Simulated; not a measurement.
# Ti2As2, PBE +U: a self-consistent calculation at fixed positions

Program: an electronic-structure code (development build), plane waves with its own PAW datasets. The cell is a known structure type with other elements put in, at an estimated volume. It was generated, and needn't be a real material.

## Input

Lengths are in Å, energies in eV and positions fractional. Keys for the starting density, mixing and convergence are left out.

```yaml
crystal:
  lattice:
    - [5.29846476, 2.64923238, 2.64923238]
    - [2.64923238, 5.29846476, 2.64923238]
    - [2.64923238, 2.64923238, 5.29846476]
  symmetry: { detect: false, time_reversal: true }
  atoms:
    - { symbol: Ti, position: [0.0, 0.0, 0.0], spin: 1.0 }
    - { symbol: Ti, position: [0.5, 0.5, 0.5], spin: -1.0 }
    - { symbol: As, position: [0.25, 0.25, 0.25] }
    - { symbol: As, position: [0.75, 0.75, 0.75] }
kpoints:
  mp_grid: { grid: [6, 6, 6], shift: [0.0, 0.0, 0.0] }
magnetization:
  spin_polarized: true
scf:
  occupations: { method: gaussian, width: 0.0896 }
  lower_state_search: "off"
hamiltonian:
  pseudopotentials: { kind: paw }
  xc: pbe
  hubbard:
    projectors: all-electron-ortho-atomic
    sites: [{ l: d, u_eff: 3.2, site: 0 }, { l: d, u_eff: 3.2, site: 1 }]
basis:
  ecutwfc: 420
```

## Result

- Free energy: -14709.2177 eV per cell, -3677.3044 eV per atom (its zero depends on the PAW datasets)
- Energy extrapolated to zero smearing: -14709.2171 eV per cell
- Valence electrons: 54
- k-points at the start of the run: 112
- Spin: collinear
- Total spin moment of the cell: about -0.1 μB

Electrons near each atom are the smooth valence density's integral over a sphere (radii in Å: Ti 1.40, As 1.40). The spheres may overlap, only waves up to 11 Å⁻¹ are summed, and the values aren't ionic charges. The spin moments are the program's own, from other spheres that don't overlap.

| Atom | Electrons | Spin moment, μB |
|---|---|---|
| Ti 1 | 10.77 | 0.89 |
| Ti 2 | 10.77 | -0.94 |
| As 3 | 14.40 | 0.00 |
| As 4 | 14.40 | 0.00 |

Long-wave Fourier components of the smooth valence density, as the integral over the cell of the density times exp(-iG·r), in electrons:

| h k l | d, Å | Re | Im |
|---|---|---|---|
| 0 0 1 | 3.195 | 0.05 | 0.00 |
| 1 0 0 | 3.195 | 0.06 | 0.00 |
| 0 1 0 | 3.195 | 0.06 | 0.00 |
| 2 2 2 | 3.059 | -5.84 | 0.00 |
| 1 1 0 | 3.059 | -5.76 | 0.00 |
| 0 1 1 | 3.059 | -5.82 | 0.00 |
| 1 0 1 | 3.059 | -5.82 | 0.00 |
| 1 1 2 | 2.649 | 31.4 | 0.00 |
| 2 1 1 | 2.649 | 31.5 | 0.00 |
| 1 2 1 | 2.649 | 31.5 | 0.00 |
| 2 2 1 | 2.431 | -0.17 | 0.00 |
| 3 2 2 | 2.039 | -0.15 | 0.00 |
| 3 3 3 | 2.039 | -0.15 | 0.00 |
| 2 3 2 | 2.039 | -0.15 | 0.00 |

This state isn't known to be the ground state.
